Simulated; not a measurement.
# Sc2Cl6, PBE: a self-consistent calculation at fixed positions

Program: an electronic-structure code (development build), plane waves with its own PAW datasets. The cell is strained, with displaced atoms. It was generated, and needn't be a real material. It carries a charge of +1 e.

## Input

Lengths are in Å, energies in eV and positions fractional. Keys for the starting density, mixing and convergence are left out.

```yaml
crystal:
  lattice:
    - [6.19863, -0.108304, -0.081867]
    - [-3.193109, 5.235896, 0.080272]
    - [-0.013593, -3.412257, 5.766939]
  atoms:
    - { symbol: Sc, position: [0.322103, 0.66139, 0.012465] }
    - { symbol: Sc, position: [0.657729, 0.357612, 0.021486] }
    - { symbol: Cl, position: [0.67661, 0.099935, 0.211563] }
    - { symbol: Cl, position: [0.090484, 0.819316, 0.254664] }
    - { symbol: Cl, position: [0.437326, 0.499444, 0.226526] }
    - { symbol: Cl, position: [0.29162, 0.875352, 0.789528] }
    - { symbol: Cl, position: [0.949154, 0.195302, 0.76524] }
    - { symbol: Cl, position: [0.570957, 0.470258, 0.75607] }
kpoints:
  mp_grid: { grid: [4, 4, 3], shift: [0.5, 0.0, 0.5] }
magnetization:
  spin_polarized: false
scf:
  occupations: { method: methfessel_paxton, width: 0.034 }
  lower_state_search: "off"
hamiltonian:
  pseudopotentials: { kind: paw }
  xc: pbe
total_charge: 1
basis:
  ecutwfc: 420
```

## Result

- Free energy: -10766.1083 eV per cell, -1345.7635 eV per atom (its zero depends on the PAW datasets)
- Energy extrapolated to zero smearing: -10766.1081 eV per cell
- Valence electrons: 63
- k-points at the start of the run: 24
- Spin: not polarised

Electrons near each atom are the smooth valence density's integral over a sphere (radii in Å: Sc 1.40, Cl 1.28). The spheres may overlap, only waves up to 11 Å⁻¹ are summed, and the values aren't ionic charges.

| Atom | Electrons |
|---|---|
| Sc 1 | 10.15 |
| Sc 2 | 10.03 |
| Cl 3 | 6.34 |
| Cl 4 | 6.21 |
| Cl 5 | 6.32 |
| Cl 6 | 6.24 |
| Cl 7 | 6.17 |
| Cl 8 | 6.16 |

Long-wave Fourier components of the smooth valence density, as the integral over the cell of the density times exp(-iG·r), in electrons:

| h k l | d, Å | Re | Im |
|---|---|---|---|
| 0 0 1 | 5.791 | 22.2 | -1.89 |
| 1 -1 0 | 5.202 | -7.98 | -2.24 |
| 1 0 0 | 4.992 | -12.4 | -1.91 |
| 0 1 -1 | 4.944 | -12.5 | 0.04 |
| 1 -1 1 | 4.526 | -9.02 | 0.97 |
| 1 0 -1 | 4.513 | -10.5 | -3.08 |
| 0 1 0 | 4.476 | -7.81 | 0.04 |
| 1 -1 -1 | 3.435 | -6.04 | -0.97 |
| 1 0 1 | 3.319 | -6.96 | 1.36 |
| 0 1 -2 | 3.305 | -5.93 | -1.72 |
| 2 -1 0 | 3.097 | 3.97 | 3.65 |
| 1 -2 1 | 3.062 | 2.46 | 2.24 |
| 1 1 -1 | 2.971 | 0.72 | 0.84 |
| 1 0 -2 | 2.915 | -6.69 | -2.89 |

This state isn't known to be the ground state.
